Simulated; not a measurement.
# KTaIr2, r2SCAN: a self-consistent calculation at fixed positions

Program: an electronic-structure code (development build), plane waves with its own PAW datasets. The cell is a known structure type with other elements put in, at an estimated volume. It was generated, and needn't be a real material.

## Input

Lengths are in Å, energies in eV and positions fractional. Keys for the starting density, mixing and convergence are left out.

```yaml
crystal:
  lattice:
    - [3.67099, 0.0, 0.0]
    - [-1.835495, 3.179176, 0.0]
    - [-1.835495, 1.059725, 6.608562]
  atoms:
    - { symbol: K, position: [0.0, 0.0, 0.0] }
    - { symbol: Ta, position: [0.5, 0.5, 0.5] }
    - { symbol: Ir, position: [0.23463, 0.76537, 0.70389] }
    - { symbol: Ir, position: [0.76537, 0.23463, 0.29611] }
kpoints:
  mp_grid: { grid: [6, 6, 3], shift: [0.0, 0.0, 0.0] }
magnetization:
  spin_polarized: false
scf:
  occupations: { method: tetrahedron }
  lower_state_search: "off"
hamiltonian:
  pseudopotentials: { kind: paw }
  xc: r2scan
basis:
  ecutwfc: 500
```

## Result

- Free energy: -35381.9570 eV per cell, -8845.4893 eV per atom (its zero depends on the PAW datasets)
- Valence electrons: 56
- k-points at the start of the run: 34
- Spin: not polarised

Electrons near each atom are the smooth valence density's integral over a sphere (radii in Å: K 1.40, Ta 1.40, Ir 1.40). The spheres may overlap, only waves up to 11 Å⁻¹ are summed, and the values aren't ionic charges.

| Atom | Electrons |
|---|---|
| K 1 | 8.12 |
| Ta 2 | 11.61 |
| Ir 3 | 16.29 |
| Ir 4 | 16.29 |

Long-wave Fourier components of the smooth valence density, as its integral over the cell times exp(-iG·r), in electrons:

| h k l | d, Å | Re | Im |
|---|---|---|---|
| 0 0 1 | 6.609 | -12.0 | 0.00 |
| 0 0 2 | 3.304 | -5.57 | 0.00 |
| 0 1 0 | 3.139 | 0.39 | 0.00 |
| 1 0 0 | 3.139 | 0.39 | 0.00 |
| 1 -1 -1 | 3.139 | 0.39 | 0.00 |
| 0 1 1 | 3.027 | -8.23 | 0.00 |
| 1 0 -1 | 3.027 | -8.23 | 0.00 |
| 1 -1 0 | 3.027 | -8.23 | 0.00 |
| 0 1 -1 | 2.676 | 26.5 | 0.00 |
| 1 0 1 | 2.676 | 26.5 | 0.00 |
| 1 -1 -2 | 2.676 | 26.5 | 0.00 |
| 0 1 2 | 2.480 | 6.70 | 0.00 |
| 1 0 -2 | 2.480 | 6.70 | 0.00 |
| 1 -1 1 | 2.480 | 6.69 | 0.00 |

This state isn't known to be the ground state.
